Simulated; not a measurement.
# Yb2B2O6, PBE: a self-consistent calculation at fixed positions

Program: an electronic-structure code (development build), plane waves with its own PAW datasets. The cell is strained, with displaced atoms. It was generated, and needn't be a real material.

## Input

Lengths are in Å, energies in eV and positions fractional. Keys for the starting density, mixing and convergence are left out.

```yaml
crystal:
  lattice:
    - [2.449651, 4.227562, 0.020224]
    - [-2.447571, 4.226362, 0.001297]
    - [0.020211, -2.804252, 5.369509]
  atoms:
    - { symbol: Yb, position: [0.013481, 0.998374, 0.033974] }
    - { symbol: Yb, position: [0.499424, 0.51194, 0.519144] }
    - { symbol: B, position: [0.268288, 0.24413, 0.7534] }
    - { symbol: B, position: [0.761073, 0.733407, 0.255824] }
    - { symbol: O, position: [0.53641, 0.260175, 0.761356] }
    - { symbol: O, position: [0.013088, 0.525054, 0.778436] }
    - { symbol: O, position: [0.268382, 0.972753, 0.772827] }
    - { symbol: O, position: [0.458725, 0.742567, 0.244051] }
    - { symbol: O, position: [0.021155, 0.454476, 0.237977] }
    - { symbol: O, position: [0.757324, 0.031278, 0.252871] }
kpoints:
  mp_grid: { grid: [5, 5, 4], shift: [0.0, 0.0, 0.5] }
magnetization:
  spin_polarized: false
scf:
  occupations: { method: fermi_dirac }
  lower_state_search: "off"
hamiltonian:
  pseudopotentials: { kind: paw }
  xc: pbe
basis:
  ecutwfc: 420
```

## Result

- Free energy: -31318.1369 eV per cell, -3131.8137 eV per atom (its zero depends on the PAW datasets)
- Energy extrapolated to zero smearing: -31317.8810 eV per cell
- Valence electrons: 90
- k-points at the start of the run: 50
- Spin: not polarised

Electrons near each atom are the smooth valence density's integral over a sphere (radii in Å: Yb 1.40, B 1.15, O 0.95). The spheres may overlap, only waves up to 11 Å⁻¹ are summed, and the values aren't ionic charges.

| Atom | Electrons |
|---|---|
| Yb 1 | 22.40 |
| Yb 2 | 22.11 |
| B 3 | 5.83 |
| B 4 | 5.08 |
| O 5 | 5.94 |
| O 6 | 5.94 |
| O 7 | 5.90 |
| O 8 | 5.89 |
| O 9 | 5.97 |
| O 10 | 5.87 |

Long-wave Fourier components of the smooth valence density, as the integral over the cell of the density times exp(-iG·r), in electrons:

| h k l | d, Å | Re | Im |
|---|---|---|---|
| 0 0 1 | 5.377 | 2.42 | -1.98 |
| 1 0 0 | 4.109 | -0.27 | -2.95 |
| 0 1 0 | 4.093 | -0.53 | 0.80 |
| 1 1 -1 | 4.084 | 0.70 | 2.11 |
| 0 1 -1 | 3.757 | 26.3 | 4.78 |
| 1 1 0 | 3.752 | 27.9 | -2.27 |
| 1 0 -1 | 3.738 | 26.5 | 4.76 |
| 1 0 1 | 2.935 | 40.8 | -8.48 |
| 0 1 1 | 2.915 | 38.4 | -6.43 |
| 1 1 -2 | 2.910 | 37.9 | 8.63 |
| 0 0 2 | 2.688 | 1.95 | -7.38 |
| 0 1 -2 | 2.572 | -1.16 | 4.06 |
| 1 1 1 | 2.571 | -2.72 | -2.46 |
| 1 0 -2 | 2.556 | -0.90 | 1.77 |

This state isn't known to be the ground state.
